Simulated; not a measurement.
# TeGe, PBE: a self-consistent calculation at fixed positions

Program: an electronic-structure code (development build), plane waves with its own PAW datasets. The cell is a known structure type with other elements put in, then strained and with its atoms displaced. It was generated, and needn't be a real material.

## Input

Lengths are in Å, energies in eV and positions fractional. Keys for the starting density, mixing and convergence are left out.

```yaml
crystal:
  lattice:
    - [-0.019744, 3.036635, 3.062305]
    - [3.023811, -0.001111, 3.043673]
    - [3.052575, 3.046766, -0.029876]
  atoms:
    - { symbol: Te, position: [0.467202, 0.499349, 0.532145] }
    - { symbol: Ge, position: [0.000397, 0.996345, 0.988751] }
kpoints:
  mp_grid: { grid: [5, 5, 5], shift: [0.5, 0.5, 0.5] }
magnetization:
  spin_polarized: false
scf:
  occupations: { method: fermi_dirac }
  lower_state_search: "off"
hamiltonian:
  pseudopotentials: { kind: paw }
  xc: pbe
basis:
  ecutwfc: 420
```

## Result

- Free energy: -11275.0903 eV per cell, -5637.5451 eV per atom (its zero depends on the PAW datasets)
- Energy extrapolated to zero smearing: -11275.0893 eV per cell
- Valence electrons: 30
- k-points at the start of the run: 63
- Spin: not polarised

Electrons near each atom are the smooth valence density's integral over a sphere (radii in Å: Te 1.40, Ge 1.40). The spheres may overlap, only waves up to 11 Å⁻¹ are summed, and the values aren't ionic charges.

| Atom | Electrons |
|---|---|
| Te 1 | 14.05 |
| Ge 2 | 12.49 |

Long-wave Fourier components of the smooth valence density, as the integral over the cell of the density times exp(-iG·r), in electrons:

| h k l | d, Å | Re | Im |
|---|---|---|---|
| 0 0 1 | 3.551 | -0.07 | 2.88 |
| 1 0 0 | 3.536 | -0.02 | -2.21 |
| 0 1 0 | 3.507 | -0.23 | 0.20 |
| 1 1 1 | 3.506 | -0.28 | 0.86 |
| 1 1 0 | 3.068 | 19.0 | 2.20 |
| 0 1 1 | 3.048 | 18.9 | -0.98 |
| 1 0 1 | 3.042 | 19.1 | 0.69 |
| 1 0 -1 | 2.179 | 13.9 | 2.10 |
| 0 1 -1 | 2.164 | 14.2 | 0.99 |
| 1 1 2 | 2.156 | 14.1 | -0.03 |
| 2 1 1 | 2.156 | 14.1 | 2.09 |
| 1 -1 0 | 2.150 | 14.1 | 1.13 |
| 1 2 1 | 2.145 | 14.2 | 0.95 |
| 1 1 -1 | 1.858 | 1.94 | -2.49 |

This state isn't known to be the ground state.
